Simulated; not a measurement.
# Nb4Ni4Ge4, a composed functional: a self-consistent calculation at fixed positions

Program: an electronic-structure code (development build), plane waves with its own PAW datasets. The cell is a slab in vacuum. It was generated, and needn't be a real material.

## Input

Lengths are in Å, energies in eV and positions fractional. Keys for the starting density, mixing and convergence are left out.

```yaml
crystal:
  lattice:
    - [3.737212, 0.0, 0.0]
    - [-0.06045, -6.497119, 0.0]
    - [0.0, 0.0, 23.52216667]
  atoms:
    - { symbol: Nb, position: [0.26711, 0.040803, 0.39468555] }
    - { symbol: Nb, position: [0.71656, 0.510174, 0.55485053] }
    - { symbol: Nb, position: [0.263097, 0.530936, 0.43574101] }
    - { symbol: Nb, position: [0.707682, 0.967924, 0.58935997] }
    - { symbol: Ni, position: [0.298087, 0.125099, 0.5065753] }
    - { symbol: Ni, position: [0.801071, 0.35284, 0.36136127] }
    - { symbol: Ni, position: [0.240556, 0.694714, 0.63863873] }
    - { symbol: Ni, position: [0.781785, 0.85923, 0.4626147] }
    - { symbol: Ge, position: [0.323495, 0.318464, 0.60909173] }
    - { symbol: Ge, position: [0.67942, 0.221885, 0.45897635] }
    - { symbol: Ge, position: [0.275486, 0.800403, 0.52930846] }
    - { symbol: Ge, position: [0.810095, 0.735884, 0.37378454] }
kpoints:
  mp_grid: { grid: [5, 3, 1], shift: [0.5, 0.0, 0.0] }
magnetization:
  spin_polarized: false
scf:
  occupations: { method: fermi_dirac }
  lower_state_search: "off"
hamiltonian:
  pseudopotentials: { kind: paw }
  xc: { exchange: r2scan, correlation: pbesol }
efield:
  axis: 3
  dipole_correction: true
basis:
  ecutwfc: 500
```

## Result

- Free energy: -58908.9448 eV per cell, -4909.0787 eV per atom (its zero depends on the PAW datasets)
- Energy extrapolated to zero smearing: -58908.7569 eV per cell
- Valence electrons: 180
- k-points at the start of the run: 8
- Spin: not polarised

Electrons near each atom are the smooth valence density's integral over a sphere (radii in Å: Nb 1.40, Ni 1.38, Ge 1.40). The spheres may overlap, only waves up to 11 Å⁻¹ are summed, and the values aren't ionic charges.

| Atom | Electrons |
|---|---|
| Nb 1 | 11.22 |
| Nb 2 | 11.29 |
| Nb 3 | 11.17 |
| Nb 4 | 11.19 |
| Ni 5 | 18.47 |
| Ni 6 | 17.46 |
| Ni 7 | 17.33 |
| Ni 8 | 18.07 |
| Ge 9 | 13.21 |
| Ge 10 | 14.05 |
| Ge 11 | 13.69 |
| Ge 12 | 13.25 |

Long-wave Fourier components of the smooth valence density, as the integral over the cell of the density times exp(-iG·r), in electrons:

| h k l | d, Å | Re | Im |
|---|---|---|---|
| 0 0 1 | 23.522 | -151 | -7.29 |
| 0 0 2 | 11.761 | 80.7 | 10.5 |
| 0 0 3 | 7.841 | -9.50 | -8.73 |
| 0 1 0 | 6.497 | 6.06 | 6.48 |
| 0 1 1 | 6.263 | -20.4 | -5.59 |
| 0 1 -1 | 6.263 | -0.31 | -3.04 |
| 0 0 4 | 5.880 | -28.0 | 4.68 |
| 0 1 2 | 5.687 | 31.6 | 2.48 |
| 0 1 -2 | 5.687 | 7.98 | -3.47 |
| 0 1 3 | 5.003 | -30.7 | -0.55 |
| 0 1 -3 | 5.003 | -22.4 | 9.16 |
| 0 0 5 | 4.704 | 22.9 | -2.40 |
| 0 1 4 | 4.360 | 19.1 | 1.53 |
| 0 1 -4 | 4.360 | 30.7 | -10.5 |

This state isn't known to be the ground state. Spin polarisation was switched off, and a magnetic state may lie much lower.
